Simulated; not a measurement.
# S4La2, a composed functional: a self-consistent calculation at fixed positions

Program: an electronic-structure code (development build), plane waves with its own PAW datasets. The cell is a known structure type with other elements put in, then strained and with its atoms displaced. It was generated, and needn't be a real material.

## Input

Lengths are in Å, energies in eV and positions fractional. Keys for the starting density, mixing and convergence are left out.

```yaml
crystal:
  lattice:
    - [4.058303, 0.006, 0.021828]
    - [0.006, 4.097403, -0.039841]
    - [0.044043, -0.080387, 8.502519]
  atoms:
    - { symbol: S, position: [0.996482, 0.988121, 0.981114] }
    - { symbol: S, position: [0.507984, 0.513505, 0.013163] }
    - { symbol: S, position: [0.516338, 0.027336, 0.625263] }
    - { symbol: S, position: [0.99289, 0.507446, 0.375901] }
    - { symbol: La, position: [0.489912, 0.946346, 0.257491] }
    - { symbol: La, position: [0.968406, 0.472276, 0.743521] }
kpoints:
  mp_grid: { grid: [5, 5, 2], shift: [0.0, 0.0, 0.0] }
magnetization:
  spin_polarized: false
scf:
  occupations: { method: gaussian, width: 0.2637 }
  lower_state_search: "off"
hamiltonian:
  pseudopotentials: { kind: paw }
  xc: { exchange: { rpw86: 0.18, b88: 0.82 }, correlation: pbesol }
basis:
  ecutwfc: 420
```

## Result

- Free energy: -16233.0195 eV per cell, -2705.5032 eV per atom (its zero depends on the PAW datasets)
- Energy extrapolated to zero smearing: -16232.9907 eV per cell
- Valence electrons: 46
- k-points at the start of the run: 26
- Spin: not polarised

Electrons near each atom are the smooth valence density's integral over a sphere (radii in Å: S 1.32, La 1.40). The spheres may overlap, only waves up to 11 Å⁻¹ are summed, and the values aren't ionic charges.

| Atom | Electrons |
|---|---|
| S 1 | 5.21 |
| S 2 | 5.23 |
| S 3 | 5.33 |
| S 4 | 5.32 |
| La 5 | 8.17 |
| La 6 | 8.19 |

Long-wave Fourier components of the smooth valence density, as its integral over the cell times exp(-iG·r), in electrons:

| h k l | d, Å | Re | Im |
|---|---|---|---|
| 0 0 1 | 8.501 | 2.16 | 0.23 |
| 0 0 2 | 4.250 | -4.72 | 0.36 |
| 0 1 0 | 4.097 | -0.31 | 1.07 |
| 1 0 0 | 4.058 | -0.07 | 1.68 |
| 0 1 -1 | 3.719 | -3.32 | 5.46 |
| 1 0 1 | 3.677 | -1.56 | 6.08 |
| 0 1 1 | 3.663 | 3.29 | -3.71 |
| 1 0 -1 | 3.647 | 1.55 | -6.32 |
| 0 1 -2 | 2.978 | 0.89 | 3.38 |
| 1 0 2 | 2.951 | 0.32 | 5.22 |
| 0 1 2 | 2.922 | -0.67 | -3.66 |
| 1 0 -2 | 2.920 | -0.19 | -5.81 |
| 1 1 0 | 2.888 | -6.97 | -2.23 |
| 1 -1 0 | 2.879 | -7.41 | 0.47 |

This state isn't known to be the ground state.
